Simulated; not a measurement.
# BaNbO3, PBE0: a self-consistent calculation at fixed positions

Program: an electronic-structure code (development build), plane waves with its own PAW datasets. The cell is strained, with displaced atoms. It was generated, and needn't be a real material.

## Input

Lengths are in Å, energies in eV and positions fractional. Keys for the starting density, mixing and convergence are left out.

```yaml
crystal:
  lattice:
    - [4.031909, 0.004929, -0.034591]
    - [0.004929, 4.138257, 0.000473]
    - [-0.034591, 0.000473, 4.107885]
  atoms:
    - { symbol: Ba, position: [0.502992, 0.507177, 0.509844] }
    - { symbol: Nb, position: [0.013915, 0.010913, 0.991375], spin: 1.0 }
    - { symbol: O, position: [0.989625, 0.001175, 0.502712] }
    - { symbol: O, position: [0.503872, 0.002851, 0.002277] }
    - { symbol: O, position: [0.997562, 0.493759, 0.985916] }
kpoints:
  mp_grid: { grid: [5, 4, 5], shift: [0, 0, 0] }
magnetization:
  spin_polarized: true
scf:
  occupations: { method: fermi_dirac }
hamiltonian:
  pseudopotentials: { kind: paw }
  xc: pbe0
basis:
  ecutwfc: 420
```

## Result

- Free energy: -12215.7203 eV per cell, -2443.1441 eV per atom (its zero depends on the PAW datasets)
- Energy extrapolated to zero smearing: -12215.7137 eV per cell
- Valence electrons: 41
- k-points at the start of the run: 51
- Spin: collinear, with every site's spin moment under 0.01 μB

Electrons near each atom are the smooth valence density's integral over a sphere (radii in Å: Ba 1.40, Nb 1.40, O 0.95). The spheres may overlap, only waves up to 11 Å⁻¹ are summed, and the values aren't ionic charges.

| Atom | Electrons |
|---|---|
| Ba 1 | 7.40 |
| Nb 2 | 11.83 |
| O 3 | 5.77 |
| O 4 | 5.80 |
| O 5 | 5.76 |

Long-wave Fourier components of the smooth valence density, as the integral over the cell of the density times exp(-iG·r), in electrons:

| h k l | d, Å | Re | Im |
|---|---|---|---|
| 0 1 0 | 4.138 | 8.61 | -0.70 |
| 0 0 1 | 4.107 | 8.55 | 1.29 |
| 1 0 0 | 4.032 | 8.51 | -0.11 |
| 0 1 1 | 2.916 | 5.25 | -1.05 |
| 0 1 -1 | 2.915 | 5.19 | -0.59 |
| 1 0 -1 | 2.902 | 5.11 | -1.43 |
| 1 1 0 | 2.891 | 5.07 | -1.01 |
| 1 -1 0 | 2.884 | 5.11 | 0.42 |
| 1 0 1 | 2.853 | 4.96 | -0.04 |
| 1 1 -1 | 2.378 | -8.36 | -1.10 |
| 1 -1 -1 | 2.374 | -8.22 | -0.48 |
| 1 1 1 | 2.351 | -8.11 | -0.74 |
| 1 -1 1 | 2.347 | -8.11 | -0.12 |
| 0 2 0 | 2.069 | 14.6 | -0.54 |

This state isn't known to be the ground state.
